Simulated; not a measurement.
# S4Rb4Mn2, a composed functional: a self-consistent calculation at fixed positions

Program: an electronic-structure code (development build), plane waves with its own PAW datasets. The cell matches entry 1539892 of the Crystallography Open Database, at 1.015 times its volume per atom.

## Input

Lengths are in Å, energies in eV and positions fractional. Keys for the starting density, mixing and convergence are left out.

```yaml
crystal:
  lattice:
    - [-3.57744541, 6.60312301, 3.16336829]
    - [3.57744541, -6.60312301, 3.16336829]
    - [3.57744541, 6.60312301, -3.16336829]
  atoms:
    - { symbol: S, position: [0.8996, 0.1873, 0.0869] }
    - { symbol: S, position: [0.1004, 0.8127, 0.9131] }
    - { symbol: S, position: [0.6004, 0.6873, 0.2877] }
    - { symbol: S, position: [0.3996, 0.3127, 0.7123] }
    - { symbol: Rb, position: [0.14885, 0.3449, 0.49375] }
    - { symbol: Rb, position: [0.85115, 0.6551, 0.50625] }
    - { symbol: Rb, position: [0.35115, 0.8449, 0.19605] }
    - { symbol: Rb, position: [0.64885, 0.1551, 0.80395] }
    - { symbol: Mn, position: [0.25, 0.25, 0.0] }
    - { symbol: Mn, position: [0.75, 0.75, 0.0] }
kpoints:
  mp_grid: { grid: [3, 4, 3], shift: [0.5, 0.5, 0.0] }
magnetization:
  spin_polarized: false
scf:
  occupations: { method: fermi_dirac }
  lower_state_search: "off"
hamiltonian:
  pseudopotentials: { kind: paw }
  xc:
    exchange: { pbe: { weight: 1.0, kappa: 0.871, mu: 0.2595 } }
    correlation: pbesol
basis:
  ecutwfc: 420
```

## Result

- Free energy: -24686.6026 eV per cell, -2468.6603 eV per atom (its zero depends on the PAW datasets)
- Energy extrapolated to zero smearing: -24686.3807 eV per cell
- Valence electrons: 90
- k-points at the start of the run: 18
- Spin: not polarised

Electrons near each atom are the smooth valence density's integral over a sphere (radii in Å: S 1.32, Rb 1.40, Mn 1.40). The spheres may overlap, only waves up to 11 Å⁻¹ are summed, and the values aren't ionic charges.

| Atom | Electrons |
|---|---|
| S 1 | 5.29 |
| S 2 | 5.29 |
| S 3 | 5.29 |
| S 4 | 5.29 |
| Rb 5 | 7.47 |
| Rb 6 | 7.47 |
| Rb 7 | 7.47 |
| Rb 8 | 7.47 |
| Mn 9 | 14.25 |
| Mn 10 | 14.25 |

Long-wave Fourier components of the smooth valence density, as its integral over the cell times exp(-iG·r), in electrons:

| h k l | d, Å | Re | Im |
|---|---|---|---|
| 1 -1 1 | 6.603 | 25.2 | 0.00 |
| 0 0 1 | 6.291 | 24.0 | 0.00 |
| 1 -1 0 | 6.291 | 24.0 | 0.00 |
| 0 1 -2 | 3.850 | -3.81 | 0.00 |
| 1 0 1 | 3.850 | -3.81 | 0.00 |
| 1 -2 1 | 3.850 | 3.81 | 0.00 |
| 2 -1 0 | 3.850 | 3.81 | 0.00 |
| 1 -1 2 | 3.749 | 32.5 | 0.00 |
| 2 -2 1 | 3.749 | 32.5 | 0.00 |
| 1 -1 -1 | 3.577 | 5.34 | 0.00 |
| 2 -2 2 | 3.302 | -3.81 | 0.00 |
| 1 1 -1 | 3.163 | 8.07 | 0.00 |
| 0 0 2 | 3.146 | 20.6 | 0.00 |
| 2 -2 0 | 3.146 | 20.6 | 0.00 |

This state isn't known to be the ground state.
